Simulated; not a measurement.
# Hf2P2S2, PBE with spin-orbit coupling: a self-consistent calculation at fixed positions

Program: an electronic-structure code (development build), plane waves with its own PAW datasets. The cell is a known structure type with other elements put in, then strained and with its atoms displaced. It was generated, and needn't be a real material.

## Input

Lengths are in Å, energies in eV and positions fractional. Keys for the starting density, mixing and convergence are left out.

```yaml
crystal:
  lattice:
    - [-0.030861, -0.050326, 4.760198]
    - [3.453011, 0.079305, -0.022162]
    - [1.883159, 6.228986, -2.455536]
  atoms:
    - { symbol: Hf, position: [0.6318, 0.85531, 0.280083] }
    - { symbol: Hf, position: [0.364896, 0.131524, 0.761001] }
    - { symbol: P, position: [0.228658, 0.526026, 0.006006] }
    - { symbol: P, position: [0.766789, 0.492993, 0.98856] }
    - { symbol: S, position: [0.230468, 0.698819, 0.4247] }
    - { symbol: S, position: [0.823459, 0.189948, 0.600509] }
kpoints:
  mp_grid: { grid: [4, 6, 3], shift: [0.5, 0.5, 0.0] }
magnetization:
  noncollinear: true
  spin_orbit: true
scf:
  occupations: { method: fermi_dirac }
hamiltonian:
  pseudopotentials: { kind: paw_fr }
  xc: pbe
basis:
  ecutwfc: 420
```

## Result

- Free energy: -34802.0123 eV per cell, -5800.3354 eV per atom (its zero depends on the PAW datasets)
- Energy extrapolated to zero smearing: -34801.9970 eV per cell
- Valence electrons: 74
- k-points at the start of the run: 36
- Spin: spinor wavefunctions, with every site's spin moment under 0.01 μB

Electrons near each atom are the smooth valence density's integral over a sphere (radii in Å: Hf 1.40, P 1.39, S 1.32). The spheres may overlap, only waves up to 11 Å⁻¹ are summed, and the values aren't ionic charges.

| Atom | Electrons |
|---|---|
| Hf 1 | 24.06 |
| Hf 2 | 24.28 |
| P 3 | 4.93 |
| P 4 | 4.87 |
| S 5 | 5.54 |
| S 6 | 5.56 |

Long-wave Fourier components of the smooth valence density, as its integral over the cell times exp(-iG·r), in electrons:

| h k l | d, Å | Re | Im |
|---|---|---|---|
| 0 0 1 | 6.158 | -3.29 | 1.18 |
| 1 0 -1 | 4.470 | -26.3 | -4.30 |
| 1 0 0 | 4.409 | -25.2 | -0.71 |
| 0 1 1 | 3.362 | 25.5 | -1.32 |
| 0 1 0 | 3.284 | 19.6 | 1.27 |
| 1 0 -2 | 3.141 | 22.6 | 7.24 |
| 0 0 2 | 3.079 | -27.7 | 8.70 |
| 1 0 1 | 3.078 | 23.5 | -2.27 |
| 1 -1 -1 | 2.810 | -29.7 | -5.28 |
| 1 1 0 | 2.777 | -28.5 | -0.94 |
| 0 1 2 | 2.703 | -29.5 | 4.47 |
| 1 -1 -2 | 2.605 | -3.97 | 0.94 |
| 0 1 -1 | 2.584 | -28.8 | -4.92 |
| 1 1 1 | 2.555 | -1.53 | -0.34 |

This state isn't known to be the ground state.
